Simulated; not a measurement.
# Ce2, r2SCAN: a self-consistent calculation at fixed positions

Program: an electronic-structure code (development build), plane waves with its own PAW datasets. The cell is a known structure type with other elements put in, at an estimated volume. It was generated, and needn't be a real material.

## Input

Lengths are in Å, energies in eV and positions fractional. Keys for the starting density, mixing and convergence are left out.

```yaml
crystal:
  lattice:
    - [2.156248, 3.734728, 0.0]
    - [-2.156248, 3.734728, 0.0]
    - [0.0, 0.0, 7.097905]
  atoms:
    - { symbol: Ce, position: [0.3333, 0.3334, 0.25] }
    - { symbol: Ce, position: [0.6666, 0.6667, 0.75] }
kpoints:
  mp_grid: { grid: [5, 5, 3], shift: [0.0, 0.0, 0.5] }
magnetization:
  spin_polarized: false
scf:
  occupations: { method: fermi_dirac }
  lower_state_search: standard
hamiltonian:
  pseudopotentials: { kind: paw }
  xc: r2scan
basis:
  ecutwfc: 500
```

## Result

- Free energy: -13176.9350 eV per cell, -6588.4675 eV per atom (its zero depends on the PAW datasets)
- Energy extrapolated to zero smearing: -13176.6285 eV per cell
- Valence electrons: 24
- k-points at the start of the run: 18
- Spin: not polarised

Electrons near each atom are the smooth valence density's integral over a sphere (radii in Å: Ce 1.40). The spheres may overlap, only waves up to 11 Å⁻¹ are summed, and the values aren't ionic charges.

| Atom | Electrons |
|---|---|
| Ce 1 | 9.14 |
| Ce 2 | 9.14 |

Long-wave Fourier components of the smooth valence density, as its integral over the cell times exp(-iG·r), in electrons:

| h k l | d, Å | Re | Im |
|---|---|---|---|
| 0 1 0 | 3.735 | -6.06 | 0.00 |
| 1 0 0 | 3.735 | -6.06 | 0.00 |
| 1 1 0 | 3.735 | -6.06 | 0.00 |
| 0 0 2 | 3.549 | -11.4 | 0.00 |
| 0 1 1 | 3.305 | -8.98 | 0.00 |
| 0 1 -1 | 3.305 | 8.98 | 0.00 |
| 1 0 1 | 3.305 | -8.98 | 0.00 |
| 1 0 -1 | 3.305 | 8.98 | 0.00 |
| 1 1 1 | 3.305 | 8.98 | 0.00 |
| 1 1 -1 | 3.305 | -8.98 | 0.00 |
| 0 1 2 | 2.573 | 3.56 | 0.00 |
| 0 1 -2 | 2.573 | 3.56 | 0.00 |
| 1 0 2 | 2.573 | 3.56 | 0.00 |
| 1 0 -2 | 2.573 | 3.56 | 0.00 |

This state isn't known to be the ground state.
